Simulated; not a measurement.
# Pb6I2H2, PBE: a self-consistent calculation at fixed positions

Program: an electronic-structure code (development build), plane waves with its own PAW datasets. The cell is a known structure type with other elements put in, at an estimated volume. It was generated, and needn't be a real material.

## Input

Lengths are in Å, energies in eV and positions fractional. Keys for the starting density, mixing and convergence are left out.

```yaml
crystal:
  lattice:
    - [3.641368, 6.307034, 0.0]
    - [-3.641368, 6.307034, 0.0]
    - [0.0, 0.0, 6.480955]
  atoms:
    - { symbol: Pb, position: [0.16078, 0.16078, 0.25] }
    - { symbol: Pb, position: [0.83922, 0.32156, 0.75] }
    - { symbol: Pb, position: [0.67844, 0.16078, 0.25] }
    - { symbol: Pb, position: [0.83922, 0.83922, 0.75] }
    - { symbol: Pb, position: [0.16078, 0.67844, 0.25] }
    - { symbol: Pb, position: [0.32156, 0.83922, 0.75] }
    - { symbol: I, position: [0.66667, 0.66666, 0.25] }
    - { symbol: I, position: [0.33333, 0.33334, 0.75] }
    - { symbol: H, position: [0.0, 0.0, 0.0] }
    - { symbol: H, position: [0.0, 0.0, 0.5] }
kpoints:
  mp_grid: { grid: [3, 3, 3], shift: [0.0, 0.0, 0.0] }
magnetization:
  spin_polarized: false
scf:
  occupations: { method: fermi_dirac }
  lower_state_search: "off"
hamiltonian:
  pseudopotentials: { kind: paw }
  xc: pbe
basis:
  ecutwfc: 420
```

## Result

- Free energy: -86493.6082 eV per cell, -8649.3608 eV per atom (its zero depends on the PAW datasets)
- Energy extrapolated to zero smearing: -86493.4697 eV per cell
- Valence electrons: 120
- k-points at the start of the run: 6
- Spin: not polarised

Electrons near each atom are the smooth valence density's integral over a sphere (radii in Å: Pb 1.40, I 1.40, H 0.66). The spheres may overlap, only waves up to 11 Å⁻¹ are summed, and the values aren't ionic charges.

| Atom | Electrons |
|---|---|
| Pb 1 | 11.87 |
| Pb 2 | 11.87 |
| Pb 3 | 11.87 |
| Pb 4 | 11.87 |
| Pb 5 | 11.87 |
| Pb 6 | 11.87 |
| I 7 | 15.02 |
| I 8 | 15.02 |
| H 9 | 0.53 |
| H 10 | 0.53 |

Long-wave Fourier components of the smooth valence density, as its integral over the cell times exp(-iG·r), in electrons:

| h k l | d, Å | Re | Im |
|---|---|---|---|
| 0 1 0 | 6.307 | 1.87 | 0.00 |
| 1 1 0 | 6.307 | 1.87 | 0.00 |
| 1 0 0 | 6.307 | 1.87 | 0.00 |
| 0 1 1 | 4.520 | 6.65 | 0.00 |
| 0 1 -1 | 4.520 | -6.65 | 0.00 |
| 1 1 1 | 4.520 | -6.65 | 0.00 |
| 1 1 -1 | 4.520 | 6.65 | 0.00 |
| 1 0 1 | 4.520 | 6.65 | 0.00 |
| 1 0 -1 | 4.520 | -6.65 | 0.00 |
| 1 2 0 | 3.641 | 7.60 | 0.00 |
| 1 -1 0 | 3.641 | 7.60 | 0.00 |
| 2 1 0 | 3.641 | 7.60 | 0.00 |
| 0 0 2 | 3.240 | -68.2 | 0.00 |
| 0 2 0 | 3.154 | -32.5 | 0.00 |

This state isn't known to be the ground state.
